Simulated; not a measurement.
# CuO2Ca2Br2, r2SCAN: a self-consistent calculation at fixed positions

Program: an electronic-structure code (development build), plane waves with its own PAW datasets. The cell is strained, with displaced atoms. It was generated, and needn't be a real material.

## Input

Lengths are in Å, energies in eV and positions fractional. Keys for the starting density, mixing and convergence are left out.

```yaml
crystal:
  lattice:
    - [0.049208, 3.91984, 0.027845]
    - [3.922486, 0.049208, 0.008724]
    - [1.966414, 1.922497, -8.754825]
  atoms:
    - { symbol: Cu, position: [0.987221, 0.024115, 0.990496] }
    - { symbol: O, position: [0.462856, 0.999004, 0.996974] }
    - { symbol: O, position: [0.007574, 0.462594, 0.998582] }
    - { symbol: Ca, position: [0.416624, 0.427551, 0.179647] }
    - { symbol: Ca, position: [0.593938, 0.58883, 0.813671] }
    - { symbol: Br, position: [0.182892, 0.130601, 0.664192] }
    - { symbol: Br, position: [0.820139, 0.851791, 0.325852] }
kpoints:
  mp_grid: { grid: [5, 5, 2], shift: [0.5, 0.5, 0.5] }
magnetization:
  spin_polarized: false
scf:
  occupations: { method: fermi_dirac }
  lower_state_search: "off"
hamiltonian:
  pseudopotentials: { kind: paw }
  xc: r2scan
basis:
  ecutwfc: 500
```

## Result

- Free energy: -17006.6727 eV per cell, -2429.5247 eV per atom (its zero depends on the PAW datasets)
- Energy extrapolated to zero smearing: -17006.6469 eV per cell
- Valence electrons: 65
- k-points at the start of the run: 25
- Spin: not polarised

Electrons near each atom are the smooth valence density's integral over a sphere (radii in Å: Cu 1.40, O 0.95, Ca 1.40, Br 1.40). The spheres may overlap, only waves up to 11 Å⁻¹ are summed, and the values aren't ionic charges.

| Atom | Electrons |
|---|---|
| Cu 1 | 19.39 |
| O 2 | 5.70 |
| O 3 | 5.74 |
| Ca 4 | 8.41 |
| Ca 5 | 8.41 |
| Br 6 | 6.15 |
| Br 7 | 6.15 |

Long-wave Fourier components of the smooth valence density, as its integral over the cell times exp(-iG·r), in electrons:

| h k l | d, Å | Re | Im |
|---|---|---|---|
| 0 0 1 | 8.772 | 31.2 | 1.21 |
| 0 0 2 | 4.386 | 12.7 | 1.56 |
| 1 0 0 | 3.836 | 8.10 | 0.19 |
| 0 1 0 | 3.830 | 9.51 | -2.65 |
| 0 1 1 | 3.824 | 8.26 | -1.97 |
| 1 0 1 | 3.813 | 9.72 | 0.97 |
| 1 0 -1 | 3.277 | 9.89 | -0.80 |
| 0 1 -1 | 3.263 | 9.11 | -4.53 |
| 0 1 2 | 3.251 | 11.1 | -2.27 |
| 1 0 2 | 3.234 | 10.2 | 1.23 |
| 0 0 3 | 2.924 | 17.8 | 2.77 |
| 1 1 1 | 2.807 | 21.1 | -2.40 |
| 1 -1 0 | 2.738 | 20.1 | 3.33 |
| 1 1 0 | 2.684 | 8.54 | -3.27 |

This state isn't known to be the ground state.
